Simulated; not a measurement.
# Sn2Ca6H4, r2SCAN: a self-consistent calculation at fixed positions

Program: an electronic-structure code (development build), plane waves with its own PAW datasets. The cell is a slab in vacuum. It was generated, and needn't be a real material.

## Input

Lengths are in Å, energies in eV and positions fractional. Keys for the starting density, mixing and convergence are left out.

```yaml
crystal:
  lattice:
    - [4.94181, 0.0, 0.0]
    - [0.107708, 7.31295, 0.0]
    - [0.0, 0.0, 18.130758]
  atoms:
    - { symbol: Sn, position: [0.734847, 0.603158, 0.12161] }
    - { symbol: Sn, position: [0.320939, 0.074943, 0.264279] }
    - { symbol: Ca, position: [0.817805, 0.830609, 0.358349] }
    - { symbol: Ca, position: [0.249371, 0.85316, 0.043993] }
    - { symbol: Ca, position: [0.801897, 0.315317, 0.318582] }
    - { symbol: Ca, position: [0.303811, 0.359906, 0.083598] }
    - { symbol: Ca, position: [0.326101, 0.644294, 0.237041] }
    - { symbol: Ca, position: [0.806456, 0.068648, 0.1583] }
    - { symbol: H, position: [0.988165, 0.080499, 0.068149] }
    - { symbol: H, position: [0.591429, 0.545747, 0.333935] }
    - { symbol: H, position: [0.07388, 0.575964, 0.332879] }
    - { symbol: H, position: [0.456135, 0.108329, 0.060892] }
kpoints:
  mp_grid: { grid: [4, 3, 1], shift: [0.5, 0.0, 0.0] }
magnetization:
  spin_polarized: false
scf:
  occupations: { method: fermi_dirac, width: 0.0896 }
  lower_state_search: "off"
hamiltonian:
  pseudopotentials: { kind: paw }
  xc: r2scan
basis:
  ecutwfc: 500
```

## Result

- Free energy: -23075.0581 eV per cell, -1922.9215 eV per atom (its zero depends on the PAW datasets)
- Energy extrapolated to zero smearing: -23075.0522 eV per cell
- Valence electrons: 92
- k-points at the start of the run: 6
- Spin: not polarised

Electrons near each atom are the smooth valence density's integral over a sphere (radii in Å: Sn 1.40, Ca 1.40, H 0.66). The spheres may overlap, only waves up to 11 Å⁻¹ are summed, and the values aren't ionic charges.

| Atom | Electrons |
|---|---|
| Sn 1 | 12.37 |
| Sn 2 | 12.35 |
| Ca 3 | 8.32 |
| Ca 4 | 8.39 |
| Ca 5 | 8.43 |
| Ca 6 | 8.45 |
| Ca 7 | 8.45 |
| Ca 8 | 8.52 |
| H 9 | 0.71 |
| H 10 | 0.69 |
| H 11 | 0.66 |
| H 12 | 0.69 |

Long-wave Fourier components of the smooth valence density, as its integral over the cell times exp(-iG·r), in electrons:

| h k l | d, Å | Re | Im |
|---|---|---|---|
| 0 0 1 | 18.131 | 23.4 | -67.9 |
| 0 0 2 | 9.065 | -20.5 | -17.4 |
| 0 1 0 | 7.313 | 3.88 | 4.48 |
| 0 1 1 | 6.782 | -2.14 | -0.69 |
| 0 1 -1 | 6.782 | -3.70 | 6.01 |
| 0 0 3 | 6.044 | 8.77 | -8.49 |
| 0 1 2 | 5.692 | -2.61 | 11.1 |
| 0 1 -2 | 5.692 | -5.64 | -0.75 |
| 1 0 0 | 4.941 | -3.77 | 0.70 |
| 1 0 1 | 4.767 | -1.24 | -4.55 |
| 1 0 -1 | 4.767 | -7.05 | -11.4 |
| 0 1 3 | 4.659 | 11.2 | 7.58 |
| 0 1 -3 | 4.659 | -1.08 | -8.61 |
| 0 0 4 | 4.533 | -8.06 | -24.2 |

This state isn't known to be the ground state.
